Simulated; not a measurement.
# Y7Te7, r2SCAN: a self-consistent calculation at fixed positions

Program: an electronic-structure code (development build), plane waves with its own PAW datasets. The cell is a slab in vacuum. It was generated, and needn't be a real material.

## Input

Lengths are in Å, energies in eV and positions fractional. Keys for the starting density, mixing and convergence are left out.

```yaml
crystal:
  lattice:
    - [4.320709, 0.0, 0.0]
    - [2.223619, 3.69492, 0.0]
    - [0.0, 0.0, 37.286749]
  atoms:
    - { symbol: "Y", position: [0.538105, 0.572527, 0.016086] }
    - { symbol: "Y", position: [0.999424, 0.802827, 0.114667] }
    - { symbol: "Y", position: [0.195415, 0.193554, 0.220284] }
    - { symbol: "Y", position: [0.610073, 0.511472, 0.305686] }
    - { symbol: "Y", position: [0.010042, 0.871847, 0.408831] }
    - { symbol: "Y", position: [0.374656, 0.165924, 0.496344] }
    - { symbol: "Y", position: [0.557117, 0.51726, 0.602921] }
    - { symbol: Te, position: [0.222276, 0.236646, 0.067727] }
    - { symbol: Te, position: [0.59688, 0.588515, 0.160057] }
    - { symbol: Te, position: [0.030497, 0.88727, 0.26647] }
    - { symbol: Te, position: [0.306892, 0.243369, 0.355984] }
    - { symbol: Te, position: [0.70536, 0.544088, 0.449248] }
    - { symbol: Te, position: [0.057201, 0.704332, 0.540766] }
    - { symbol: Te, position: [0.38446, 0.081341, 0.643405] }
kpoints:
  mp_grid: { grid: [5, 5, 1], shift: [0.0, 0.0, 0.0] }
magnetization:
  spin_polarized: false
scf:
  occupations: { method: methfessel_paxton, width: 0.1496 }
  lower_state_search: "off"
hamiltonian:
  pseudopotentials: { kind: paw }
  xc: r2scan
basis:
  ecutwfc: 500
```

## Result

- Free energy: -75996.0714 eV per cell, -5428.2908 eV per atom (its zero depends on the PAW datasets)
- Energy extrapolated to zero smearing: -75996.0703 eV per cell
- Valence electrons: 189
- k-points at the start of the run: 13
- Spin: not polarised

Electrons near each atom are the smooth valence density's integral over a sphere (radii in Å: Y 1.40, Te 1.40). The spheres may overlap, only waves up to 11 Å⁻¹ are summed, and the values aren't ionic charges.

| Atom | Electrons |
|---|---|
| Y 1 | 8.67 |
| Y 2 | 8.97 |
| Y 3 | 9.01 |
| Y 4 | 9.06 |
| Y 5 | 8.93 |
| Y 6 | 9.02 |
| Y 7 | 8.92 |
| Te 8 | 14.33 |
| Te 9 | 14.32 |
| Te 10 | 14.58 |
| Te 11 | 14.31 |
| Te 12 | 14.42 |
| Te 13 | 14.38 |
| Te 14 | 14.33 |

Long-wave Fourier components of the smooth valence density, as its integral over the cell times exp(-iG·r), in electrons:

| h k l | d, Å | Re | Im |
|---|---|---|---|
| 0 0 1 | 37.287 | -40.3 | -65.8 |
| 0 0 2 | 18.643 | 19.0 | -31.0 |
| 0 0 3 | 12.429 | 4.44 | -2.82 |
| 0 0 4 | 9.322 | -8.92 | -14.3 |
| 0 0 5 | 7.457 | -1.39 | -20.6 |
| 0 0 6 | 6.215 | 2.71 | 10.7 |
| 0 0 7 | 5.327 | -5.12 | -4.09 |
| 0 0 8 | 4.661 | 7.88 | -18.4 |
| 0 0 9 | 4.143 | -1.94 | 4.39 |
| 1 1 0 | 3.758 | -6.45 | -9.93 |
| 1 1 1 | 3.739 | -1.09 | -20.5 |
| 1 1 -1 | 3.739 | 12.4 | -1.75 |
| 0 0 10 | 3.729 | -27.1 | -3.36 |
| 1 0 0 | 3.702 | -7.69 | -21.0 |

This state isn't known to be the ground state.
